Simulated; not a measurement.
# SeO2Gd2, PBE: a self-consistent calculation at fixed positions

Program: an electronic-structure code (development build), plane waves with its own PAW datasets. The cell is strained, with displaced atoms. It was generated, and needn't be a real material.

## Input

Lengths are in Å, energies in eV and positions fractional. Keys for the starting density, mixing and convergence are left out.

```yaml
crystal:
  lattice:
    - [3.721411, -0.022624, -0.042841]
    - [-1.880299, 3.43179, -0.08519]
    - [-0.075815, -0.217855, 6.61191]
  atoms:
    - { symbol: Se, position: [0.040779, 0.993377, 0.998528] }
    - { symbol: O, position: [0.386016, 0.721134, 0.619515] }
    - { symbol: O, position: [0.670498, 0.344071, 0.390564] }
    - { symbol: Gd, position: [0.325612, 0.67351, 0.265224] }
    - { symbol: Gd, position: [0.703377, 0.353553, 0.714458] }
kpoints:
  mp_grid: { grid: [6, 5, 3], shift: [0.5, 0.5, 0.0] }
magnetization:
  spin_polarized: false
scf:
  occupations: { method: fermi_dirac }
  lower_state_search: "off"
hamiltonian:
  pseudopotentials: { kind: paw }
  xc: pbe
basis:
  ecutwfc: 420
```

## Result

- Free energy: -25263.0441 eV per cell, -5052.6088 eV per atom (its zero depends on the PAW datasets)
- Energy extrapolated to zero smearing: -25262.3189 eV per cell
- Valence electrons: 64
- k-points at the start of the run: 45
- Spin: not polarised

Electrons near each atom are the smooth valence density's integral over a sphere (radii in Å: Se 1.40, O 0.95, Gd 1.40). The spheres may overlap, only waves up to 11 Å⁻¹ are summed, and the values aren't ionic charges.

| Atom | Electrons |
|---|---|
| Se 1 | 15.27 |
| O 2 | 5.67 |
| O 3 | 5.68 |
| Gd 4 | 15.94 |
| Gd 5 | 16.04 |

Long-wave Fourier components of the smooth valence density, as its integral over the cell times exp(-iG·r), in electrons:

| h k l | d, Å | Re | Im |
|---|---|---|---|
| 0 0 1 | 6.601 | 1.11 | 0.10 |
| 0 1 0 | 3.415 | -4.24 | 2.33 |
| 0 0 2 | 3.300 | -8.53 | -2.63 |
| 1 -1 0 | 3.285 | -6.81 | -3.46 |
| 1 0 0 | 3.250 | -3.15 | -1.10 |
| 0 1 -1 | 3.116 | 3.36 | 1.35 |
| 1 0 -1 | 2.976 | 30.3 | -5.95 |
| 0 1 1 | 2.957 | 27.1 | 0.83 |
| 1 -1 1 | 2.953 | 27.1 | -2.02 |
| 1 -1 -1 | 2.929 | 4.06 | -1.74 |
| 1 0 1 | 2.858 | 1.46 | -3.93 |
| 0 1 -2 | 2.453 | 15.0 | -1.52 |
| 1 0 -2 | 2.377 | 15.0 | -3.30 |
| 1 -1 2 | 2.340 | 19.4 | -2.12 |

This state isn't known to be the ground state.
